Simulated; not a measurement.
# Na2, a composed functional: a self-consistent calculation at fixed positions

Program: an electronic-structure code (development build), plane waves with its own PAW datasets. The cell is disordered. It was generated, and needn't be a real material.

## Input

Lengths are in Å, energies in eV and positions fractional. Keys for the starting density, mixing and convergence are left out.

```yaml
crystal:
  lattice:
    - [4.502925, 0.019906, 0.085712]
    - [0.364346, 4.650281, -0.005661]
    - [0.38929, 0.082811, 3.862542]
  atoms:
    - { symbol: Na, position: [0.45631, 0.614991, 0.380599] }
    - { symbol: Na, position: [0.024462, 0.16856, 0.933878] }
kpoints:
  mp_grid: { grid: [4, 4, 5], shift: [0.0, 0.5, 0.5] }
magnetization:
  spin_polarized: false
scf:
  occupations: { method: gaussian, width: 0.0104 }
  lower_state_search: "off"
hamiltonian:
  pseudopotentials: { kind: paw }
  xc: { exchange: pbe, correlation: lyp }
basis:
  ecutwfc: 420
```

## Result

- Free energy: -2974.6428 eV per cell, -1487.3214 eV per atom (its zero depends on the PAW datasets)
- Energy extrapolated to zero smearing: -2974.6428 eV per cell
- Valence electrons: 18
- k-points at the start of the run: 40
- Spin: not polarised

Electrons near each atom are the smooth valence density's integral over a sphere (radii in Å: Na 1.40). The spheres may overlap, only waves up to 11 Å⁻¹ are summed, and the values aren't ionic charges.

| Atom | Electrons |
|---|---|
| Na 1 | 8.23 |
| Na 2 | 8.23 |

Long-wave Fourier components of the smooth valence density, as its integral over the cell times exp(-iG·r), in electrons:

| h k l | d, Å | Re | Im |
|---|---|---|---|
| 0 1 0 | 4.648 | -2.00 | -1.62 |
| 1 0 0 | 4.457 | 0.20 | -3.23 |
| 0 0 1 | 3.855 | 1.33 | -2.02 |
| 1 1 0 | 3.353 | 8.64 | -9.46 |
| 1 0 1 | 3.101 | 9.97 | 7.47 |
| 1 -1 0 | 3.096 | 7.79 | 10.9 |
| 0 1 1 | 2.994 | 11.9 | -3.79 |
| 0 1 -1 | 2.941 | 1.28 | -13.1 |
| 1 0 -1 | 2.760 | 11.1 | -6.39 |
| 1 1 1 | 2.668 | -1.62 | -6.39 |
| 1 -1 1 | 2.500 | 2.59 | -0.10 |
| 1 1 -1 | 2.412 | -2.53 | -0.40 |
| 1 -1 -1 | 2.336 | -0.52 | 1.34 |
| 0 2 0 | 2.324 | -2.32 | -10.9 |

This state isn't known to be the ground state.
